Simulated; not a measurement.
# Ag5Ba2LaS5Pt, PBE: a self-consistent calculation at fixed positions

Program: an electronic-structure code (development build), plane waves with its own PAW datasets. The cell is a crystal's, with a point defect. It was generated, and needn't be a real material.

## Input

Lengths are in Å, energies in eV and positions fractional. Keys for the starting density, mixing and convergence are left out.

```yaml
crystal:
  lattice:
    - [6.0e-06, 4.118032, 0.000123]
    - [6.772223, -2.059007, 8.0e-06]
    - [0.915475, -0.000325, -10.880153]
  atoms:
    - { symbol: Ag, position: [0.999311, 0.032694, 0.75221] }
    - { symbol: Ag, position: [0.995319, 0.967426, 0.254111] }
    - { symbol: Ag, position: [0.983843, 0.004934, 0.002382] }
    - { symbol: Ba, position: [0.232064, 0.500521, 0.29221] }
    - { symbol: Ba, position: [0.733958, 0.487236, 0.705849] }
    - { symbol: La, position: [0.502119, 0.00373, 0.498251] }
    - { symbol: S, position: [0.15805, 0.305284, 0.894028] }
    - { symbol: S, position: [0.864353, 0.684952, 0.100873] }
    - { symbol: S, position: [0.154042, 0.261918, 0.551722] }
    - { symbol: S, position: [0.860006, 0.741995, 0.441276] }
    - { symbol: Ag, position: [0.357547, 0.706257, 0.960977] }
    - { symbol: Ag, position: [0.642439, 0.284546, 0.030682] }
    - { symbol: Pt, position: [0.403013, 0.820856, 0.750036] }
    - { symbol: S, position: [0.633316, 0.174308, 0.260463] }
kpoints:
  mp_grid: { grid: [5, 3, 2], shift: [0.5, 0.0, 0.5] }
magnetization:
  spin_polarized: false
scf:
  occupations: { method: fermi_dirac }
  lower_state_search: "off"
hamiltonian:
  pseudopotentials: { kind: paw }
  xc: pbe
total_charge: 1
basis:
  ecutwfc: 420
```

## Result

- Free energy: -73157.2018 eV per cell, -5225.5144 eV per atom (its zero depends on the PAW datasets)
- Energy extrapolated to zero smearing: -73157.0905 eV per cell
- Valence electrons: 173
- k-points at the start of the run: 15
- Spin: not polarised

Electrons near each atom are the smooth valence density's integral over a sphere (radii in Å: Ag 1.40, Ba 1.40, La 1.40, S 1.32, Pt 1.40). The spheres may overlap, only waves up to 11 Å⁻¹ are summed, and the values aren't ionic charges.

| Atom | Electrons |
|---|---|
| Ag 1 | 18.27 |
| Ag 2 | 18.19 |
| Ag 3 | 18.30 |
| Ba 4 | 7.39 |
| Ba 5 | 7.39 |
| La 6 | 8.28 |
| S 7 | 5.48 |
| S 8 | 5.39 |
| S 9 | 5.41 |
| S 10 | 5.41 |
| Ag 11 | 18.18 |
| Ag 12 | 18.04 |
| Pt 13 | 17.19 |
| S 14 | 5.44 |

Long-wave Fourier components of the smooth valence density, as its integral over the cell times exp(-iG·r), in electrons:

| h k l | d, Å | Re | Im |
|---|---|---|---|
| 0 0 1 | 10.880 | 36.9 | 12.1 |
| 0 1 0 | 6.748 | 40.9 | 8.38 |
| 0 1 1 | 5.963 | -7.42 | 3.54 |
| 0 1 -1 | 5.531 | 11.4 | -4.26 |
| 0 0 2 | 5.440 | -0.83 | 3.46 |
| 0 1 2 | 4.420 | -24.9 | -9.47 |
| 0 1 -2 | 4.072 | -4.30 | -10.7 |
| 1 0 0 | 3.939 | 15.6 | -3.26 |
| 1 -1 0 | 3.939 | 13.8 | 7.92 |
| 1 -1 -1 | 3.733 | 14.4 | 9.62 |
| 1 0 1 | 3.733 | 13.0 | -8.86 |
| 1 0 -1 | 3.675 | -10.1 | 11.4 |
| 1 -1 1 | 3.675 | -13.2 | -5.00 |
| 0 0 3 | 3.627 | 33.0 | -8.59 |

This state isn't known to be the ground state.
